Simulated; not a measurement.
# Sm3NIn, r2SCAN +U: a self-consistent calculation at fixed positions

Program: an electronic-structure code (development build), plane waves with its own PAW datasets. The cell matches entry 1533892 of the Crystallography Open Database, at 1.040 times its volume per atom.

## Input

Lengths are in Å, energies in eV and positions fractional. Keys for the starting density, mixing and convergence are left out.

```yaml
crystal:
  lattice:
    - [4.97310242, 0.0, 0.0]
    - [0.0, 4.97310242, 0.0]
    - [0.0, 0.0, 4.97310242]
  atoms:
    - { symbol: Sm, position: [0.5, 0.5, 0.0] }
    - { symbol: Sm, position: [0.0, 0.5, 0.5] }
    - { symbol: Sm, position: [0.5, 0.0, 0.5] }
    - { symbol: "N", position: [0.5, 0.5, 0.5] }
    - { symbol: In, position: [0.0, 0.0, 0.0] }
kpoints:
  mp_grid: { grid: [4, 4, 4], shift: [0.5, 0.5, 0.5] }
magnetization:
  spin_polarized: false
scf:
  occupations: { method: gaussian, width: 0.0315 }
hamiltonian:
  pseudopotentials: { kind: paw }
  xc: r2scan
  hubbard:
    projectors: all-electron-ortho-atomic
    sites: [{ species: Sm, l: f, u_eff: 2.55 }]
basis:
  ecutwfc: 500
```

## Result

- Free energy: -30758.6478 eV per cell, -6151.7296 eV per atom (its zero depends on the PAW datasets)
- Energy extrapolated to zero smearing: -30758.6430 eV per cell
- Valence electrons: 66
- k-points at the start of the run: 32 (the crystal's symmetry wasn't imposed)
- Spin: not polarised

Electrons near each atom are the smooth valence density's integral over a sphere (radii in Å: Sm 1.40, N 1.02, In 1.40). The spheres may overlap, only waves up to 11 Å⁻¹ are summed, and the values aren't ionic charges.

| Atom | Electrons |
|---|---|
| Sm 1 | 13.78 |
| Sm 2 | 13.78 |
| Sm 3 | 13.78 |
| N 4 | 4.86 |
| In 5 | 11.53 |

Eigenvalues of the Hubbard occupation matrices (for one spin):

- Sm 1 4f: 0.00 0.00 0.01 0.01 0.81 0.97 0.98
- Sm 2 4f: 0.00 0.00 0.01 0.01 0.81 0.97 0.98
- Sm 3 4f: 0.00 0.00 0.01 0.01 0.81 0.97 0.98

Long-wave Fourier components of the smooth valence density, as its integral over the cell times exp(-iG·r), in electrons:

| h k l | d, Å | Re | Im |
|---|---|---|---|
| 0 0 1 | 4.973 | -6.29 | 0.00 |
| 0 1 0 | 4.973 | -6.29 | 0.00 |
| 1 0 0 | 4.973 | -6.29 | 0.00 |
| 0 1 1 | 3.517 | 2.65 | 0.00 |
| 0 1 -1 | 3.517 | 2.60 | 0.00 |
| 1 0 1 | 3.517 | 2.65 | 0.00 |
| 1 0 -1 | 3.517 | 2.60 | 0.00 |
| 1 1 0 | 3.517 | 2.65 | 0.00 |
| 1 -1 0 | 3.517 | 2.60 | 0.00 |
| 1 1 1 | 2.871 | 28.8 | 0.00 |
| 1 1 -1 | 2.871 | 28.8 | 0.00 |
| 1 -1 1 | 2.871 | 28.8 | 0.00 |
| 1 -1 -1 | 2.871 | 28.8 | 0.00 |
| 0 0 2 | 2.487 | 30.6 | 0.00 |

This state isn't known to be the ground state.
